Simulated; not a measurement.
# MnIn2Pt6, r2SCAN: a self-consistent calculation at fixed positions

Program: an electronic-structure code (development build), plane waves with its own PAW datasets. The cell is a slab in vacuum. It was generated, and needn't be a real material.

## Input

Lengths are in Å, energies in eV and positions fractional. Keys for the starting density, mixing and convergence are left out.

```yaml
crystal:
  lattice:
    - [5.242478, 0.0, 0.0]
    - [-0.709469, 5.98965, 0.0]
    - [0.0, 0.0, 14.20096]
  atoms:
    - { symbol: Mn, position: [0.999061, 0.744571, 0.164131] }
    - { symbol: In, position: [0.493799, 0.234101, 0.06181] }
    - { symbol: In, position: [0.496983, 0.243573, 0.28655] }
    - { symbol: Pt, position: [0.253871, 0.096657, 0.172833] }
    - { symbol: Pt, position: [0.269197, 0.574858, 0.29779] }
    - { symbol: Pt, position: [0.26615, 0.568268, 0.046219] }
    - { symbol: Pt, position: [0.733439, 0.932613, 0.05173] }
    - { symbol: Pt, position: [0.726325, 0.394222, 0.174013] }
    - { symbol: Pt, position: [0.720419, 0.919316, 0.295184] }
kpoints:
  mp_grid: { grid: [4, 3, 1], shift: [0.5, 0.0, 0.0] }
magnetization:
  spin_polarized: false
scf:
  occupations: { method: fermi_dirac }
  lower_state_search: "off"
hamiltonian:
  pseudopotentials: { kind: paw }
  xc: r2scan
basis:
  ecutwfc: 500
```

## Result

- Free energy: -90329.0680 eV per cell, -10036.5631 eV per atom (its zero depends on the PAW datasets)
- Energy extrapolated to zero smearing: -90328.8438 eV per cell
- Valence electrons: 149
- k-points at the start of the run: 6
- Spin: not polarised

Electrons near each atom are the smooth valence density's integral over a sphere (radii in Å: Mn 1.40, In 1.40, Pt 1.40). The spheres may overlap, only waves up to 11 Å⁻¹ are summed, and the values aren't ionic charges.

| Atom | Electrons |
|---|---|
| Mn 1 | 14.67 |
| In 2 | 12.83 |
| In 3 | 12.71 |
| Pt 4 | 17.60 |
| Pt 5 | 16.80 |
| Pt 6 | 16.81 |
| Pt 7 | 16.91 |
| Pt 8 | 17.58 |
| Pt 9 | 16.83 |

Long-wave Fourier components of the smooth valence density, as its integral over the cell times exp(-iG·r), in electrons:

| h k l | d, Å | Re | Im |
|---|---|---|---|
| 0 0 1 | 14.201 | 55.9 | -105 |
| 0 0 2 | 7.101 | -28.0 | -42.9 |
| 0 1 0 | 5.990 | 1.39 | 0.64 |
| 0 1 1 | 5.519 | -0.53 | -2.30 |
| 0 1 -1 | 5.519 | 2.85 | -0.01 |
| 1 0 0 | 5.206 | -18.3 | -0.84 |
| 1 0 1 | 4.888 | -3.33 | 10.1 |
| 1 0 -1 | 4.888 | -3.41 | -10.8 |
| 0 0 3 | 4.734 | 8.58 | -2.94 |
| 0 1 2 | 4.578 | -6.21 | 2.30 |
| 0 1 -2 | 4.578 | 6.01 | 6.05 |
| 1 0 2 | 4.199 | -0.37 | -7.65 |
| 1 0 -2 | 4.199 | -2.06 | 5.88 |
| 1 -1 0 | 4.180 | -0.83 | -2.31 |

This state isn't known to be the ground state.
